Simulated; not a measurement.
# Sn2P2Zn2, a composed functional: a self-consistent calculation at fixed positions

Program: an electronic-structure code (development build), plane waves with its own PAW datasets. The cell is a known structure type with other elements put in, then strained and with its atoms displaced. It was generated, and needn't be a real material.

## Input

Lengths are in Å, energies in eV and positions fractional. Keys for the starting density, mixing and convergence are left out.

```yaml
crystal:
  lattice:
    - [2.125121, 3.589854, -0.042537]
    - [-2.15221, 3.605494, -0.010369]
    - [-0.067383, -0.063984, 8.808062]
  atoms:
    - { symbol: Sn, position: [0.344379, 0.341324, 0.258729] }
    - { symbol: Sn, position: [0.621771, 0.706486, 0.750948] }
    - { symbol: P, position: [0.018305, 0.98083, 0.999393] }
    - { symbol: P, position: [0.010207, 0.008302, 0.496292] }
    - { symbol: Zn, position: [0.296561, 0.354224, 0.74873] }
    - { symbol: Zn, position: [0.641292, 0.713982, 0.255575] }
kpoints:
  mp_grid: { grid: [5, 5, 2], shift: [0.5, 0.0, 0.5] }
magnetization:
  spin_polarized: false
scf:
  occupations: { method: fermi_dirac }
  lower_state_search: "off"
hamiltonian:
  pseudopotentials: { kind: paw }
  xc: { exchange: { rpbe: 0.6, b88: 0.4 }, correlation: lyp }
basis:
  ecutwfc: 420
```

## Result

- Free energy: -20234.6550 eV per cell, -3372.4425 eV per atom (its zero depends on the PAW datasets)
- Energy extrapolated to zero smearing: -20234.5817 eV per cell
- Valence electrons: 62
- k-points at the start of the run: 25
- Spin: not polarised

Electrons near each atom are the smooth valence density's integral over a sphere (radii in Å: Sn 1.40, P 1.39, Zn 1.40). The spheres may overlap, only waves up to 11 Å⁻¹ are summed, and the values aren't ionic charges.

| Atom | Electrons |
|---|---|
| Sn 1 | 12.38 |
| Sn 2 | 12.38 |
| P 3 | 4.02 |
| P 4 | 4.05 |
| Zn 5 | 11.48 |
| Zn 6 | 11.50 |

Long-wave Fourier components of the smooth valence density, as its integral over the cell times exp(-iG·r), in electrons:

| h k l | d, Å | Re | Im |
|---|---|---|---|
| 0 0 1 | 8.807 | -1.11 | -0.06 |
| 0 0 2 | 4.403 | -34.6 | 1.98 |
| 0 1 0 | 3.689 | -10.4 | 3.03 |
| 1 0 0 | 3.664 | -15.7 | -3.43 |
| 1 1 0 | 3.597 | -14.2 | 0.29 |
| 0 1 1 | 3.409 | 0.04 | -0.46 |
| 1 0 -1 | 3.408 | -1.45 | -1.41 |
| 0 1 -1 | 3.396 | 0.63 | 1.66 |
| 1 0 1 | 3.359 | 2.36 | 1.72 |
| 1 1 -1 | 3.348 | -1.28 | 0.44 |
| 1 1 1 | 3.313 | 2.04 | -0.52 |
| 0 0 3 | 2.936 | 2.26 | -0.26 |
| 1 0 -2 | 2.845 | 20.4 | 3.03 |
| 0 1 2 | 2.836 | 16.0 | -2.79 |

This state isn't known to be the ground state.
